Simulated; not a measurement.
# Ge2Mn6, PBE: a self-consistent calculation at fixed positions

Program: an electronic-structure code (development build), plane waves with its own PAW datasets. The cell is strained, with displaced atoms. It was generated, and needn't be a real material.

## Input

Lengths are in Å, energies in eV and positions fractional. Keys for the starting density, mixing and convergence are left out.

```yaml
crystal:
  lattice:
    - [3.829116, 0.103996, -3.865374]
    - [0.079246, 3.853194, -0.02475]
    - [3.863458, 0.054497, 3.899716]
  atoms:
    - { symbol: Ge, position: [0.997644, 0.989856, 0.025124] }
    - { symbol: Ge, position: [0.520967, 0.049044, 0.514777] }
    - { symbol: Mn, position: [0.228536, 0.527258, 0.740788] }
    - { symbol: Mn, position: [0.741441, 0.463375, 0.252507] }
    - { symbol: Mn, position: [0.987189, 0.029071, 0.50912] }
    - { symbol: Mn, position: [0.487278, 0.990605, 0.990174] }
    - { symbol: Mn, position: [0.288246, 0.484488, 0.268095] }
    - { symbol: Mn, position: [0.766961, 0.532822, 0.728977] }
kpoints:
  mp_grid: { grid: [4, 5, 4], shift: [0.5, 0.0, 0.5] }
magnetization:
  spin_polarized: false
scf:
  occupations: { method: fermi_dirac }
  lower_state_search: "off"
hamiltonian:
  pseudopotentials: { kind: paw }
  xc: pbe
basis:
  ecutwfc: 420
```

## Result

- Free energy: -31979.2605 eV per cell, -3997.4076 eV per atom (its zero depends on the PAW datasets)
- Energy extrapolated to zero smearing: -31978.9198 eV per cell
- Valence electrons: 118
- k-points at the start of the run: 40
- Spin: not polarised

Electrons near each atom are the smooth valence density's integral over a sphere (radii in Å: Ge 1.40, Mn 1.40). The spheres may overlap, only waves up to 11 Å⁻¹ are summed, and the values aren't ionic charges.

| Atom | Electrons |
|---|---|
| Ge 1 | 13.01 |
| Ge 2 | 13.20 |
| Mn 3 | 14.47 |
| Mn 4 | 14.57 |
| Mn 5 | 14.56 |
| Mn 6 | 14.42 |
| Mn 7 | 14.48 |
| Mn 8 | 14.56 |

Long-wave Fourier components of the smooth valence density, as the integral over the cell of the density times exp(-iG·r), in electrons:

| h k l | d, Å | Re | Im |
|---|---|---|---|
| 0 0 1 | 5.488 | -4.36 | 0.73 |
| 1 0 0 | 5.438 | -0.58 | 2.22 |
| 1 0 -1 | 3.882 | -2.35 | -6.50 |
| 0 1 0 | 3.850 | -1.87 | -3.52 |
| 1 0 1 | 3.844 | -1.67 | 0.59 |
| 1 1 0 | 3.201 | 2.62 | 3.32 |
| 0 1 1 | 3.183 | -3.19 | 6.71 |
| 0 1 -1 | 3.123 | 11.0 | 5.30 |
| 1 -1 0 | 3.087 | -0.71 | -0.56 |
| 1 1 1 | 2.778 | -2.37 | -13.1 |
| 1 1 -1 | 2.752 | -1.53 | 5.25 |
| 0 0 2 | 2.744 | -1.32 | -5.63 |
| 2 0 0 | 2.719 | -0.04 | 4.00 |
| 1 -1 -1 | 2.716 | -1.26 | 4.09 |

This state isn't known to be the ground state. Spin polarisation was switched off, and a magnetic state may lie much lower.
